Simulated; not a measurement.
# K2NaAlF6, r2SCAN: a self-consistent calculation at fixed positions

Program: an electronic-structure code (development build), plane waves with its own PAW datasets. The cell is a slab in vacuum. It was generated, and needn't be a real material.

## Input

Lengths are in Å, energies in eV and positions fractional. Keys for the starting density, mixing and convergence are left out.

```yaml
crystal:
  lattice:
    - [5.602747, 0.0, 0.0]
    - [-2.739178, -5.008475, 0.0]
    - [0.0, 0.0, 16.943813]
  atoms:
    - { symbol: K, position: [0.519389, 0.436123, 0.252092] }
    - { symbol: K, position: [0.931757, 0.130149, 0.107541] }
    - { symbol: Na, position: [0.559832, 0.516264, 0.041246] }
    - { symbol: Al, position: [0.214719, 0.816744, 0.174416] }
    - { symbol: F, position: [0.081185, 0.944672, 0.234026] }
    - { symbol: F, position: [0.344671, 0.076337, 0.119582] }
    - { symbol: F, position: [0.358205, 0.654959, 0.127741] }
    - { symbol: F, position: [0.080651, 0.494556, 0.236075] }
    - { symbol: F, position: [0.500321, 0.907461, 0.243394] }
    - { symbol: F, position: [0.920945, 0.649333, 0.121358] }
kpoints:
  mp_grid: { grid: [4, 4, 1], shift: [0.0, 0.5, 0.0] }
magnetization:
  spin_polarized: false
scf:
  occupations: { method: fermi_dirac, width: 0.0404 }
  lower_state_search: "off"
hamiltonian:
  pseudopotentials: { kind: paw }
  xc: r2scan
basis:
  ecutwfc: 500
```

## Result

- Free energy: -9984.6120 eV per cell, -998.4612 eV per atom (its zero depends on the PAW datasets)
- Energy extrapolated to zero smearing: -9984.6112 eV per cell
- Valence electrons: 72
- k-points at the start of the run: 8
- Spin: not polarised

Electrons near each atom are the smooth valence density's integral over a sphere (radii in Å: K 1.40, Na 1.40, Al 1.40, F 0.96). The spheres may overlap, only waves up to 11 Å⁻¹ are summed, and the values aren't ionic charges.

| Atom | Electrons |
|---|---|
| K 1 | 7.82 |
| K 2 | 7.85 |
| Na 3 | 8.24 |
| Al 4 | 6.86 |
| F 5 | 6.85 |
| F 6 | 6.87 |
| F 7 | 6.84 |
| F 8 | 6.76 |
| F 9 | 6.77 |
| F 10 | 6.82 |

Long-wave Fourier components of the smooth valence density, as its integral over the cell times exp(-iG·r), in electrons:

| h k l | d, Å | Re | Im |
|---|---|---|---|
| 0 0 1 | 16.944 | 32.8 | -54.9 |
| 0 0 2 | 8.472 | -20.8 | -37.7 |
| 0 0 3 | 5.648 | -17.2 | 0.23 |
| 0 1 0 | 5.008 | -5.28 | 7.72 |
| 1 0 0 | 4.916 | -4.41 | -8.65 |
| 1 -1 0 | 4.864 | 3.87 | -4.39 |
| 0 1 1 | 4.803 | 2.33 | 4.32 |
| 0 1 -1 | 4.803 | -10.8 | 2.12 |
| 1 0 1 | 4.721 | -11.6 | -0.51 |
| 1 0 -1 | 4.721 | 6.90 | -2.59 |
| 1 -1 1 | 4.675 | 2.57 | -1.29 |
| 1 -1 -1 | 4.675 | 8.20 | -3.59 |
| 0 1 2 | 4.311 | 0.48 | -3.79 |
| 0 1 -2 | 4.311 | -9.13 | -4.00 |

This state isn't known to be the ground state.
